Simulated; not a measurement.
# Ca3OCr, HSE06: a self-consistent calculation at fixed positions

Program: an electronic-structure code (development build), plane waves with its own PAW datasets. The cell is a known structure type with other elements put in, at an estimated volume. It was generated, and needn't be a real material.

## Input

Lengths are in Å, energies in eV and positions fractional. Keys for the starting density, mixing and convergence are left out.

```yaml
crystal:
  lattice:
    - [4.73929341, 0.0, 0.0]
    - [0.0, 4.73929341, 0.0]
    - [0.0, 0.0, 4.73929341]
  atoms:
    - { symbol: Ca, position: [0.0, 0.5, 0.5], spin: 0.0 }
    - { symbol: Ca, position: [0.5, 0.0, 0.5], spin: 0.0 }
    - { symbol: Ca, position: [0.5, 0.5, 0.0], spin: 0.0 }
    - { symbol: O, position: [0.5, 0.5, 0.5], spin: 0.0 }
    - { symbol: Cr, position: [0.0, 0.0, 0.0], spin: 3.0 }
kpoints:
  mp_grid: { grid: [2, 2, 2], shift: [0, 0, 0] }
magnetization:
  spin_polarized: true
scf:
  occupations: { method: gaussian, width: 0.181 }
hamiltonian:
  pseudopotentials: { kind: paw }
  xc: hse06
basis:
  ecutwfc: 420
```

## Result

The hybrid ran on the mesh above. Its free energy and density were then corrected to a 4×4×4 mesh, by adding the change that a PBE run showed between the two meshes.

- Free energy: -9399.2026 eV per cell, -1879.8405 eV per atom (its zero depends on the PAW datasets)
- Valence electrons: 50
- k-points at the start of the run: 4
- Spin: collinear
- Total spin moment of the cell: about 4.7 μB

Electrons near each atom are the smooth valence density's integral over a sphere (radii in Å: Ca 1.40, O 0.95, Cr 1.40). The spheres may overlap, only waves up to 11 Å⁻¹ are summed, and the values aren't ionic charges. The spin moments are the program's own, from other spheres that don't overlap.

| Atom | Electrons | Spin moment, μB |
|---|---|---|
| Ca 1 | 8.54 | 0.00 |
| Ca 2 | 8.54 | 0.00 |
| Ca 3 | 8.54 | 0.00 |
| O 4 | 5.72 | 0.01 |
| Cr 5 | 12.95 | 4.45 |

Long-wave Fourier components of the smooth valence density, as its integral over the cell times exp(-iG·r), in electrons:

| h k l | d, Å | Re | Im |
|---|---|---|---|
| 0 0 1 | 4.739 | -1.16 | 0.00 |
| 0 1 0 | 4.739 | -1.16 | 0.00 |
| 1 0 0 | 4.739 | -1.16 | 0.00 |
| 0 1 1 | 3.351 | 8.78 | 0.00 |
| 0 1 -1 | 3.351 | 8.78 | 0.00 |
| 1 0 1 | 3.351 | 8.78 | 0.00 |
| 1 0 -1 | 3.351 | 8.78 | 0.00 |
| 1 1 0 | 3.351 | 8.78 | 0.00 |
| 1 -1 0 | 3.351 | 8.78 | 0.00 |
| 1 1 1 | 2.736 | 19.9 | 0.00 |
| 1 1 -1 | 2.736 | 19.9 | 0.00 |
| 1 -1 1 | 2.736 | 19.9 | 0.00 |
| 1 -1 -1 | 2.736 | 19.9 | 0.00 |
| 0 0 2 | 2.370 | 25.3 | 0.00 |

This state isn't known to be the ground state. A hybrid can settle in a wrong state on a partly filled d or f shell, so these values are doubtful.
